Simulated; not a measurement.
# Cl6Dy2, PBE: a self-consistent calculation at fixed positions

Program: an electronic-structure code (development build), plane waves with its own PAW datasets. The cell matches entry 1534986 of the Crystallography Open Database, at 1.050 times its volume per atom.

## Input

Lengths are in Å, energies in eV and positions fractional. Keys for the starting density, mixing and convergence are left out.

```yaml
crystal:
  lattice:
    - [3.878331, 0.0, 0.0]
    - [1.939166, -6.003995, 0.0]
    - [0.0, 0.0, -8.645955]
  atoms:
    - { symbol: Cl, position: [0.5864, 0.8272, 0.75] }
    - { symbol: Cl, position: [0.4136, 0.1728, 0.25] }
    - { symbol: Cl, position: [0.1479, 0.7042, 0.4335] }
    - { symbol: Cl, position: [0.8521, 0.2958, 0.9335] }
    - { symbol: Cl, position: [0.8521, 0.2958, 0.5665] }
    - { symbol: Cl, position: [0.1479, 0.7042, 0.0665] }
    - { symbol: Dy, position: [0.2432, 0.5136, 0.75] }
    - { symbol: Dy, position: [0.7568, 0.4864, 0.25] }
kpoints:
  mp_grid: { grid: [5, 3, 2], shift: [0.5, 0.0, 0.5] }
magnetization:
  spin_polarized: false
scf:
  occupations: { method: fermi_dirac }
  lower_state_search: "off"
hamiltonian:
  pseudopotentials: { kind: paw }
  xc: pbe
basis:
  ecutwfc: 420
```

## Result

- Free energy: -27696.6918 eV per cell, -3462.0865 eV per atom (its zero depends on the PAW datasets)
- Energy extrapolated to zero smearing: -27695.8542 eV per cell
- Valence electrons: 82
- k-points at the start of the run: 8
- Spin: not polarised

Electrons near each atom are the smooth valence density's integral over a sphere (radii in Å: Cl 1.28, Dy 1.40). The spheres may overlap, only waves up to 11 Å⁻¹ are summed, and the values aren't ionic charges.

| Atom | Electrons |
|---|---|
| Cl 1 | 6.20 |
| Cl 2 | 6.20 |
| Cl 3 | 6.21 |
| Cl 4 | 6.21 |
| Cl 5 | 6.21 |
| Cl 6 | 6.21 |
| Dy 7 | 17.69 |
| Dy 8 | 17.69 |

Long-wave Fourier components of the smooth valence density, as its integral over the cell times exp(-iG·r), in electrons:

| h k l | d, Å | Re | Im |
|---|---|---|---|
| 0 1 0 | 6.004 | -35.4 | 0.00 |
| 0 1 1 | 4.931 | -3.99 | 0.00 |
| 0 1 -1 | 4.931 | 3.99 | 0.00 |
| 0 0 2 | 4.323 | -27.2 | 0.00 |
| 1 0 0 | 3.691 | 4.24 | 0.00 |
| 1 1 0 | 3.691 | 4.24 | 0.00 |
| 0 1 2 | 3.508 | 20.5 | 0.00 |
| 0 1 -2 | 3.508 | 20.5 | 0.00 |
| 1 0 1 | 3.394 | 17.4 | 0.00 |
| 1 0 -1 | 3.394 | -17.4 | 0.00 |
| 1 1 1 | 3.394 | -17.4 | 0.00 |
| 1 1 -1 | 3.394 | 17.4 | 0.00 |
| 0 2 0 | 3.002 | 9.25 | 0.00 |
| 0 2 1 | 2.836 | -4.05 | 0.00 |

This state isn't known to be the ground state.
